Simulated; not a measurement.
# Yb4Ti4Si4, PBE +U: a self-consistent calculation at fixed positions

Program: an electronic-structure code (development build), plane waves with its own PAW datasets. The cell is a known structure type with other elements put in, at an estimated volume. It was generated, and needn't be a real material.

## Input

Lengths are in Å, energies in eV and positions fractional. Keys for the starting density, mixing and convergence are left out.

```yaml
crystal:
  lattice:
    - [4.1370265, 7.16553094, 0.0]
    - [-2.06851325, 3.58276547, 0.0]
    - [0.0, 0.0, 7.16216434]
  atoms:
    - { symbol: Yb, position: [0.0, 0.0, 0.0], spin: 1.0 }
    - { symbol: Yb, position: [0.5, 0.0, 0.0], spin: 1.0 }
    - { symbol: Yb, position: [0.0, 0.0, 0.5], spin: 1.0 }
    - { symbol: Yb, position: [0.5, 0.0, 0.5], spin: 1.0 }
    - { symbol: Ti, position: [0.16665, 0.3334, 0.25], spin: 1.0 }
    - { symbol: Ti, position: [0.66665, 0.3334, 0.25], spin: 1.0 }
    - { symbol: Ti, position: [0.3333, 0.6667, 0.75], spin: 1.0 }
    - { symbol: Ti, position: [0.8333, 0.6667, 0.75], spin: 1.0 }
    - { symbol: Si, position: [0.16665, 0.3334, 0.75] }
    - { symbol: Si, position: [0.66665, 0.3334, 0.75] }
    - { symbol: Si, position: [0.3333, 0.6667, 0.25] }
    - { symbol: Si, position: [0.8333, 0.6667, 0.25] }
kpoints:
  mp_grid: { grid: [3, 5, 3], shift: [0.0, 0.0, 0.0] }
magnetization:
  spin_polarized: true
scf:
  occupations: { method: fermi_dirac }
hamiltonian:
  pseudopotentials: { kind: paw }
  xc: pbe
  hubbard:
    projectors: all-electron-ortho-atomic
    sites:
      - { species: Ti, l: d, u: 2.11, j: 0.92 }
      - { species: Yb, l: f, u: 5.88, j: 0.91 }
basis:
  ecutwfc: 420
```

## Result

- Free energy: -67715.1720 eV per cell, -5642.9310 eV per atom (its zero depends on the PAW datasets)
- Energy extrapolated to zero smearing: -67715.0650 eV per cell
- Valence electrons: 160
- k-points at the start of the run: 16
- Spin: collinear
- Total spin moment of the cell: about 0.0 μB

Electrons near each atom are the smooth valence density's integral over a sphere (radii in Å: Yb 1.40, Ti 1.40, Si 1.40). The spheres may overlap, only waves up to 11 Å⁻¹ are summed, and the values aren't ionic charges. The spin moments are the program's own, from other spheres that don't overlap.

| Atom | Electrons | Spin moment, μB |
|---|---|---|
| Yb 1 | 22.36 | 0.00 |
| Yb 2 | 22.36 | 0.00 |
| Yb 3 | 22.36 | 0.00 |
| Yb 4 | 22.36 | 0.00 |
| Ti 5 | 11.25 | 0.97 |
| Ti 6 | 11.25 | 0.97 |
| Ti 7 | 11.25 | -0.97 |
| Ti 8 | 11.25 | -0.97 |
| Si 9 | 3.79 | 0.01 |
| Si 10 | 3.79 | 0.01 |
| Si 11 | 3.79 | -0.01 |
| Si 12 | 3.79 | -0.01 |

Long-wave Fourier components of the smooth valence density, as its integral over the cell times exp(-iG·r), in electrons:

| h k l | d, Å | Re | Im |
|---|---|---|---|
| 0 1 0 | 3.583 | 52.7 | 0.01 |
| 2 0 0 | 3.583 | 52.7 | -0.01 |
| 2 1 0 | 3.583 | 52.7 | 0.00 |
| 0 0 2 | 3.581 | 32.0 | 0.00 |
| 2 0 1 | 3.204 | -21.9 | -0.01 |
| 2 0 -1 | 3.204 | 21.9 | 0.01 |
| 0 1 1 | 3.204 | -21.9 | 0.01 |
| 0 1 -1 | 3.204 | 21.9 | -0.01 |
| 2 1 1 | 3.204 | 21.9 | 0.00 |
| 2 1 -1 | 3.204 | -21.9 | 0.00 |
| 0 1 2 | 2.533 | 72.9 | 0.00 |
| 0 1 -2 | 2.533 | 72.9 | 0.00 |
| 2 0 2 | 2.533 | 72.9 | 0.00 |
| 2 0 -2 | 2.533 | 72.9 | 0.00 |

This state isn't known to be the ground state.
